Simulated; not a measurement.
# Zr8Ir16, a composed functional: a self-consistent calculation at fixed positions

Program: an electronic-structure code (development build), plane waves with its own PAW datasets. The cell is disordered. It was generated, and needn't be a real material.

## Input

Lengths are in Å, energies in eV and positions fractional. Keys for the starting density, mixing and convergence are left out.

```yaml
crystal:
  lattice:
    - [8.190037, -0.371416, -0.388147]
    - [0.011905, 7.047549, -0.719579]
    - [-0.899437, -1.111834, 7.720526]
  atoms:
    - { symbol: Zr, position: [0.940106, 0.371393, 0.724252] }
    - { symbol: Zr, position: [0.520973, 0.602156, 0.298746] }
    - { symbol: Zr, position: [0.170219, 0.656828, 0.302014] }
    - { symbol: Zr, position: [0.789628, 0.894631, 0.868929] }
    - { symbol: Zr, position: [0.184606, 0.243738, 0.491376] }
    - { symbol: Zr, position: [0.821899, 0.680853, 0.162166] }
    - { symbol: Zr, position: [0.814559, 0.999993, 0.474023] }
    - { symbol: Zr, position: [0.592513, 0.231368, 0.680845] }
    - { symbol: Ir, position: [0.384176, 0.612687, 0.595227] }
    - { symbol: Ir, position: [0.798109, 0.644258, 0.548756] }
    - { symbol: Ir, position: [0.966474, 0.045407, 0.200001] }
    - { symbol: Ir, position: [0.41738, 0.967904, 0.392822] }
    - { symbol: Ir, position: [0.259022, 0.21809, 0.160709] }
    - { symbol: Ir, position: [0.458908, 0.937716, 0.819999] }
    - { symbol: Ir, position: [0.571071, 0.599468, 0.878758] }
    - { symbol: Ir, position: [0.480282, 0.307344, 0.996927] }
    - { symbol: Ir, position: [0.806607, 0.293324, 0.999251] }
    - { symbol: Ir, position: [0.270191, 0.476129, 0.827488] }
    - { symbol: Ir, position: [0.187836, 0.091734, 0.779096] }
    - { symbol: Ir, position: [0.373935, 0.789899, 0.058503] }
    - { symbol: Ir, position: [0.105321, 0.732824, 0.644949] }
    - { symbol: Ir, position: [0.925205, 0.399485, 0.327484] }
    - { symbol: Ir, position: [0.065734, 0.707714, 0.968309] }
    - { symbol: Ir, position: [0.662651, 0.175729, 0.224555] }
kpoints:
  mp_grid: { grid: [3, 3, 3], shift: [0.5, 0.0, 0.5] }
magnetization:
  spin_polarized: false
scf:
  occupations: { method: fermi_dirac, width: 0.0715 }
  lower_state_search: "off"
hamiltonian:
  pseudopotentials: { kind: paw }
  xc: { exchange: r2scan, correlation: pbe }
basis:
  ecutwfc: 500
```

## Result

- Free energy: -224701.0969 eV per cell, -9362.5457 eV per atom (its zero depends on the PAW datasets)
- Energy extrapolated to zero smearing: -224700.9233 eV per cell
- Valence electrons: 368
- k-points at the start of the run: 14
- Spin: not polarised

Electrons near each atom are the smooth valence density's integral over a sphere (radii in Å: Zr 1.40, Ir 1.40). The spheres may overlap, only waves up to 11 Å⁻¹ are summed, and the values aren't ionic charges.

| Atom | Electrons |
|---|---|
| Zr 1 | 10.22 |
| Zr 2 | 10.20 |
| Zr 3 | 10.12 |
| Zr 4 | 10.16 |
| Zr 5 | 10.20 |
| Zr 6 | 10.33 |
| Zr 7 | 10.16 |
| Zr 8 | 10.18 |
| Ir 9 | 16.26 |
| Ir 10 | 16.19 |
| Ir 11 | 16.23 |
| Ir 12 | 15.99 |
| Ir 13 | 15.82 |
| Ir 14 | 16.22 |
| Ir 15 | 16.39 |
| Ir 16 | 16.39 |
| Ir 17 | 16.25 |
| Ir 18 | 16.43 |
| Ir 19 | 16.01 |
| Ir 20 | 16.26 |
| Ir 21 | 16.14 |
| Ir 22 | 16.39 |
| Ir 23 | 16.26 |
| Ir 24 | 16.05 |

Long-wave Fourier components of the smooth valence density, as its integral over the cell times exp(-iG·r), in electrons:

| h k l | d, Å | Re | Im |
|---|---|---|---|
| 1 0 0 | 8.084 | -8.73 | -15.0 |
| 0 0 1 | 7.511 | 26.7 | 7.03 |
| 0 1 0 | 6.854 | -11.0 | 5.40 |
| 1 0 -1 | 6.034 | -38.9 | 11.9 |
| 0 1 -1 | 5.842 | 23.1 | 3.10 |
| 1 -1 0 | 5.444 | -18.7 | -0.75 |
| 1 0 1 | 5.091 | 4.17 | -13.8 |
| 1 1 0 | 5.035 | 9.22 | -4.70 |
| 1 1 -1 | 4.886 | 28.9 | 10.9 |
| 1 -1 1 | 4.598 | 4.59 | -2.12 |
| 0 1 1 | 4.530 | -20.3 | -26.5 |
| 1 -1 -1 | 4.240 | 1.67 | -17.2 |
| 2 0 0 | 4.042 | -0.30 | 28.3 |
| 2 0 -1 | 3.840 | -11.9 | -0.32 |

This state isn't known to be the ground state.
